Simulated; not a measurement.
# PdCa, PBE: a self-consistent calculation at fixed positions

Program: an electronic-structure code (development build), plane waves with its own PAW datasets. The cell is a known structure type with other elements put in, at an estimated volume. It was generated, and needn't be a real material.

## Input

Lengths are in Å, energies in eV and positions fractional. Keys for the starting density, mixing and convergence are left out.

```yaml
crystal:
  lattice:
    - [3.430269, 0.0, 0.0]
    - [0.0, 3.430269, 0.0]
    - [0.0, 0.0, 3.84585]
  atoms:
    - { symbol: Pd, position: [0.0, 0.0, 0.0] }
    - { symbol: Ca, position: [0.5, 0.5, 0.5] }
kpoints:
  mp_grid: { grid: [5, 5, 5], shift: [0.5, 0.5, 0.5] }
magnetization:
  spin_polarized: false
scf:
  occupations: { method: fermi_dirac }
  lower_state_search: "off"
hamiltonian:
  pseudopotentials: { kind: paw }
  xc: pbe
basis:
  ecutwfc: 420
```

## Result

- Free energy: -8790.9292 eV per cell, -4395.4646 eV per atom (its zero depends on the PAW datasets)
- Energy extrapolated to zero smearing: -8790.9027 eV per cell
- Valence electrons: 28
- k-points at the start of the run: 18
- Spin: not polarised

Electrons near each atom are the smooth valence density's integral over a sphere (radii in Å: Pd 1.40, Ca 1.40). The spheres may overlap, only waves up to 11 Å⁻¹ are summed, and the values aren't ionic charges.

| Atom | Electrons |
|---|---|
| Pd 1 | 17.19 |
| Ca 2 | 8.49 |

Long-wave Fourier components of the smooth valence density, as its integral over the cell times exp(-iG·r), in electrons:

| h k l | d, Å | Re | Im |
|---|---|---|---|
| 0 0 1 | 3.846 | 7.06 | 0.00 |
| 0 1 0 | 3.430 | 6.65 | 0.00 |
| 1 0 0 | 3.430 | 6.65 | 0.00 |
| 0 1 1 | 2.560 | 14.9 | 0.00 |
| 0 1 -1 | 2.560 | 14.9 | 0.00 |
| 1 0 1 | 2.560 | 14.9 | 0.00 |
| 1 0 -1 | 2.560 | 14.9 | 0.00 |
| 1 1 0 | 2.426 | 14.1 | 0.00 |
| 1 -1 0 | 2.426 | 14.1 | 0.00 |
| 1 1 1 | 2.052 | 3.91 | 0.00 |
| 1 1 -1 | 2.052 | 3.91 | 0.00 |
| 1 -1 1 | 2.052 | 3.91 | 0.00 |
| 1 -1 -1 | 2.052 | 3.91 | 0.00 |
| 0 0 2 | 1.923 | 10.3 | 0.00 |

This state isn't known to be the ground state.
